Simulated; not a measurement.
# Fe2Ge2Er, PBE: a self-consistent calculation at fixed positions

Program: an electronic-structure code (development build), plane waves with its own PAW datasets. The cell matches entry 1539809 of the Crystallography Open Database, at 1.040 times its volume per atom.

## Input

Lengths are in Å, energies in eV and positions fractional. Keys for the starting density, mixing and convergence are left out.

```yaml
crystal:
  lattice:
    - [-1.99200272, 1.99200272, 5.2773887]
    - [1.99200272, -1.99200272, 5.2773887]
    - [1.99200272, 1.99200272, -5.2773887]
  atoms:
    - { symbol: Fe, position: [0.75, 0.25, 0.5], spin: 4.0 }
    - { symbol: Fe, position: [0.25, 0.75, 0.5], spin: -4.0 }
    - { symbol: Ge, position: [0.375, 0.375, 0.0], spin: 0.0 }
    - { symbol: Ge, position: [0.625, 0.625, 0.0], spin: 0.0 }
    - { symbol: Er, position: [0.0, 0.0, 0.0], spin: 3.0 }
kpoints:
  mp_grid: { grid: [5, 5, 6], shift: [0.5, 0.5, 0.5] }
magnetization:
  spin_polarized: true
scf:
  occupations: { method: fermi_dirac }
hamiltonian:
  pseudopotentials: { kind: paw }
  xc: pbe
basis:
  ecutwfc: 420
```

## Result

- Free energy: -29640.3083 eV per cell, -5928.0617 eV per atom (its zero depends on the PAW datasets)
- Energy extrapolated to zero smearing: -29640.1785 eV per cell
- Valence electrons: 82
- k-points at the start of the run: 75 (the crystal's symmetry wasn't imposed)
- Spin: collinear
- Total spin moment of the cell: about 0.2 μB

Electrons near each atom are the smooth valence density's integral over a sphere (radii in Å: Fe 1.40, Ge 1.40, Er 1.40). The spheres may overlap, only waves up to 11 Å⁻¹ are summed, and the values aren't ionic charges. The spin moments are the program's own, from other spheres that don't overlap.

| Atom | Electrons | Spin moment, μB |
|---|---|---|
| Fe 1 | 15.81 | -1.26 |
| Fe 2 | 15.81 | -1.26 |
| Ge 3 | 13.33 | 0.04 |
| Ge 4 | 13.33 | 0.04 |
| Er 5 | 19.89 | 2.57 |

Long-wave Fourier components of the smooth valence density, as its integral over the cell times exp(-iG·r), in electrons:

| h k l | d, Å | Re | Im |
|---|---|---|---|
| 1 1 -1 | 5.277 | -9.78 | 0.00 |
| 0 1 0 | 3.727 | 1.08 | 0.00 |
| 0 1 -1 | 3.727 | 1.08 | 0.00 |
| 1 0 0 | 3.727 | 1.08 | 0.00 |
| 1 0 -1 | 3.727 | 1.08 | 0.00 |
| 1 -1 0 | 2.817 | 10.5 | 0.00 |
| 0 0 1 | 2.817 | 10.5 | 0.00 |
| 2 2 -2 | 2.639 | 16.2 | 0.00 |
| 1 2 -2 | 2.637 | 25.8 | 0.00 |
| 1 2 -1 | 2.637 | 25.8 | 0.00 |
| 2 1 -2 | 2.637 | 25.8 | 0.00 |
| 2 1 -1 | 2.637 | 25.8 | 0.00 |
| 0 2 -1 | 2.485 | 32.8 | 0.00 |
| 1 1 -2 | 2.485 | 32.8 | 0.00 |

This state isn't known to be the ground state. An open f shell has many self-consistent states, and a run often ends in a higher one.
